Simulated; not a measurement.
# Nb2La3N6, PBE: a self-consistent calculation at fixed positions

Program: an electronic-structure code (development build), plane waves with its own PAW datasets. The cell is disordered. It was generated, and needn't be a real material.

## Input

Lengths are in Å, energies in eV and positions fractional. Keys for the starting density, mixing and convergence are left out.

```yaml
crystal:
  lattice:
    - [5.516959, -1.115219, 0.546228]
    - [0.13683, 5.692146, 0.868661]
    - [0.011448, 0.484818, 5.549336]
  atoms:
    - { symbol: Nb, position: [0.919139, 0.167141, 0.045366] }
    - { symbol: Nb, position: [0.407567, 0.328086, 0.054848] }
    - { symbol: La, position: [0.207794, 0.762549, 0.151933] }
    - { symbol: La, position: [0.1769, 0.073028, 0.584454] }
    - { symbol: La, position: [0.736419, 0.365839, 0.464813] }
    - { symbol: "N", position: [0.502827, 0.689674, 0.447902] }
    - { symbol: "N", position: [0.125636, 0.623124, 0.65044] }
    - { symbol: "N", position: [0.779239, 0.74141, 0.619444] }
    - { symbol: "N", position: [0.832415, 0.797842, 0.898583] }
    - { symbol: "N", position: [0.524268, 0.860564, 0.646761] }
    - { symbol: "N", position: [0.64751, 0.011834, 0.836625] }
kpoints:
  mp_grid: { grid: [3, 3, 4], shift: [0.0, 0.0, 0.5] }
magnetization:
  spin_polarized: false
scf:
  occupations: { method: fermi_dirac }
  lower_state_search: "off"
hamiltonian:
  pseudopotentials: { kind: paw }
  xc: pbe
basis:
  ecutwfc: 420
```

## Result

- Free energy: -30145.6196 eV per cell, -2740.5109 eV per atom (its zero depends on the PAW datasets)
- Energy extrapolated to zero smearing: -30145.4588 eV per cell
- Valence electrons: 89
- k-points at the start of the run: 18
- Spin: not polarised

Electrons near each atom are the smooth valence density's integral over a sphere (radii in Å: Nb 1.40, La 1.40, N 1.02). The spheres may overlap, only waves up to 11 Å⁻¹ are summed, and the values aren't ionic charges.

| Atom | Electrons |
|---|---|
| Nb 1 | 11.37 |
| Nb 2 | 11.29 |
| La 3 | 8.42 |
| La 4 | 8.49 |
| La 5 | 8.48 |
| N 6 | 4.68 |
| N 7 | 4.46 |
| N 8 | 4.68 |
| N 9 | 4.69 |
| N 10 | 4.86 |
| N 11 | 4.81 |

Long-wave Fourier components of the smooth valence density, as its integral over the cell times exp(-iG·r), in electrons:

| h k l | d, Å | Re | Im |
|---|---|---|---|
| 1 0 0 | 5.542 | 0.02 | 1.63 |
| 0 1 0 | 5.503 | 6.17 | -0.97 |
| 0 0 1 | 5.372 | 3.09 | 4.43 |
| 0 1 1 | 4.447 | -3.09 | -3.74 |
| 1 -1 0 | 4.318 | 3.43 | 2.46 |
| 1 0 1 | 4.119 | -2.78 | -1.55 |
| 1 0 -1 | 3.640 | 10.1 | -2.56 |
| 1 1 0 | 3.592 | 5.88 | 0.41 |
| 1 -1 -1 | 3.548 | 7.27 | 3.90 |
| 0 1 -1 | 3.434 | 11.8 | -17.5 |
| 1 1 1 | 3.395 | 1.82 | 2.36 |
| 1 -1 1 | 3.208 | 2.45 | 6.03 |
| 2 0 0 | 2.771 | -2.17 | 2.25 |
| 0 2 0 | 2.752 | -13.4 | -0.50 |

This state isn't known to be the ground state.
